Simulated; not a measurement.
# EuHg2, r2SCAN +U: a self-consistent calculation at fixed positions

Program: an electronic-structure code (development build), plane waves with its own PAW datasets. The cell is strained, with displaced atoms. It was generated, and needn't be a real material.

## Input

Lengths are in Å, energies in eV and positions fractional. Keys for the starting density, mixing and convergence are left out.

```yaml
crystal:
  lattice:
    - [5.025719, -0.014938, -0.020847]
    - [-2.525796, 4.169471, 0.124889]
    - [-0.015541, 0.098532, 3.573402]
  atoms:
    - { symbol: Eu, position: [0.998483, 0.016315, 0.96153] }
    - { symbol: Hg, position: [0.331933, 0.66826, 0.506897] }
    - { symbol: Hg, position: [0.693827, 0.334876, 0.472614] }
kpoints:
  mp_grid: { grid: [4, 4, 5], shift: [0.0, 0.5, 0.0] }
magnetization:
  spin_polarized: true
scf:
  occupations: { method: fermi_dirac }
hamiltonian:
  pseudopotentials: { kind: paw }
  xc: r2scan
  hubbard:
    projectors: all-electron-ortho-atomic
    sites: [{ species: Eu, l: f, u_eff: 3.27 }]
basis:
  ecutwfc: 500
```

## Result

- Free energy: -36437.1734 eV per cell, -12145.7245 eV per atom (its zero depends on the PAW datasets)
- Energy extrapolated to zero smearing: -36437.1462 eV per cell
- Valence electrons: 57
- k-points at the start of the run: 40
- Spin: collinear
- Total spin moment of the cell: about 7.2 μB

Electrons near each atom are the smooth valence density's integral over a sphere (radii in Å: Eu 1.40, Hg 1.40). The spheres may overlap, only waves up to 11 Å⁻¹ are summed, and the values aren't ionic charges. The spin moments are the program's own, from other spheres that don't overlap.

| Atom | Electrons | Spin moment, μB |
|---|---|---|
| Eu 1 | 14.88 | 6.92 |
| Hg 2 | 18.73 | 0.00 |
| Hg 3 | 18.73 | 0.00 |

Eigenvalues of the Hubbard occupation matrices (spin up; spin down):

- Eu 1 4f: 0.98 0.99 0.99 0.99 0.99 0.99 1.00; 0.00 0.00 0.00 0.00 0.00 0.00 0.00

Long-wave Fourier components of the smooth valence density, as its integral over the cell times exp(-iG·r), in electrons:

| h k l | d, Å | Re | Im |
|---|---|---|---|
| 1 -1 0 | 4.312 | -5.64 | 2.70 |
| 1 0 0 | 4.290 | -0.70 | 1.19 |
| 0 1 0 | 4.157 | -3.28 | -1.11 |
| 0 0 1 | 3.569 | -17.4 | 0.87 |
| 1 -1 -1 | 2.799 | 24.5 | -3.30 |
| 0 1 1 | 2.785 | 18.5 | 1.79 |
| 1 0 1 | 2.773 | 20.8 | 2.06 |
| 1 0 -1 | 2.716 | 15.9 | -3.12 |
| 1 -1 1 | 2.703 | 19.3 | 2.99 |
| 0 1 -1 | 2.637 | 21.2 | -3.89 |
| 2 -1 0 | 2.513 | 28.5 | -2.13 |
| 1 -2 0 | 2.433 | 27.8 | 0.44 |
| 1 1 0 | 2.421 | 27.7 | -2.54 |
| 2 -2 0 | 2.156 | 0.87 | 2.34 |

This state isn't known to be the ground state.
